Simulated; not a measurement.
# Hg2ErLaCs2Se6, a composed functional: a self-consistent calculation at fixed positions

Program: an electronic-structure code (development build), plane waves with its own PAW datasets. The cell is a crystal's, with a point defect. It was generated, and needn't be a real material.

## Input

Lengths are in Å, energies in eV and positions fractional. Keys for the starting density, mixing and convergence are left out.

```yaml
crystal:
  lattice:
    - [4.344187, 0.045079, 0.010433]
    - [2.091529, -8.080142, 0.147397]
    - [-0.027043, 0.206206, -11.425795]
  atoms:
    - { symbol: Hg, position: [0.494856, 0.091478, 0.742434] }
    - { symbol: Hg, position: [0.568167, 0.923964, 0.246313] }
    - { symbol: Er, position: [0.979979, 0.015049, 0.012623] }
    - { symbol: La, position: [0.030624, 0.999804, 0.511893] }
    - { symbol: Cs, position: [0.773078, 0.490779, 0.748397] }
    - { symbol: Cs, position: [0.238557, 0.495775, 0.258234] }
    - { symbol: Se, position: [0.396734, 0.261093, 0.956003] }
    - { symbol: Se, position: [0.610634, 0.733667, 0.435505] }
    - { symbol: Se, position: [0.630794, 0.767485, 0.045212] }
    - { symbol: Se, position: [0.304813, 0.270082, 0.557243] }
    - { symbol: Se, position: [0.049429, 0.890202, 0.74903] }
    - { symbol: Se, position: [0.958942, 0.112762, 0.262959] }
kpoints:
  mp_grid: { grid: [4, 3, 2], shift: [0.5, 0.0, 0.5] }
magnetization:
  spin_polarized: false
scf:
  occupations: { method: fermi_dirac }
  lower_state_search: "off"
hamiltonian:
  pseudopotentials: { kind: paw }
  xc: { exchange: { rpbe: 0.78, rpw86: 0.22 }, correlation: lyp }
total_charge: 2
basis:
  ecutwfc: 420
```

## Result

- Free energy: -90307.1216 eV per cell, -7525.5935 eV per atom (its zero depends on the PAW datasets)
- Energy extrapolated to zero smearing: -90306.7201 eV per cell
- Valence electrons: 185
- k-points at the start of the run: 12
- Spin: not polarised

Electrons near each atom are the smooth valence density's integral over a sphere (radii in Å: Hg 1.40, Er 1.40, La 1.40, Cs 1.40, Se 1.40). The spheres may overlap, only waves up to 11 Å⁻¹ are summed, and the values aren't ionic charges.

| Atom | Electrons |
|---|---|
| Hg 1 | 18.58 |
| Hg 2 | 18.62 |
| Er 3 | 19.79 |
| La 4 | 8.14 |
| Cs 5 | 6.67 |
| Cs 6 | 6.65 |
| Se 7 | 14.84 |
| Se 8 | 14.89 |
| Se 9 | 14.88 |
| Se 10 | 14.95 |
| Se 11 | 14.98 |
| Se 12 | 15.01 |

Long-wave Fourier components of the smooth valence density, as its integral over the cell times exp(-iG·r), in electrons:

| h k l | d, Å | Re | Im |
|---|---|---|---|
| 0 0 1 | 11.420 | 9.72 | -1.64 |
| 0 1 0 | 8.098 | 66.6 | -4.33 |
| 0 1 -1 | 6.720 | -4.42 | 2.01 |
| 0 1 1 | 6.497 | 31.8 | -2.71 |
| 0 0 2 | 5.710 | -4.12 | -3.20 |
| 0 1 -2 | 4.747 | -11.3 | 5.15 |
| 0 1 2 | 4.590 | -18.5 | -6.63 |
| 1 0 0 | 4.217 | -13.9 | 3.93 |
| 1 1 0 | 4.174 | -18.9 | 3.95 |
| 0 2 0 | 4.049 | 1.30 | 1.23 |
| 1 0 1 | 3.961 | 22.1 | 8.58 |
| 1 0 -1 | 3.950 | -11.8 | 8.63 |
| 1 1 -1 | 3.938 | 31.4 | 7.29 |
| 1 1 1 | 3.902 | -9.51 | 10.1 |

This state isn't known to be the ground state.
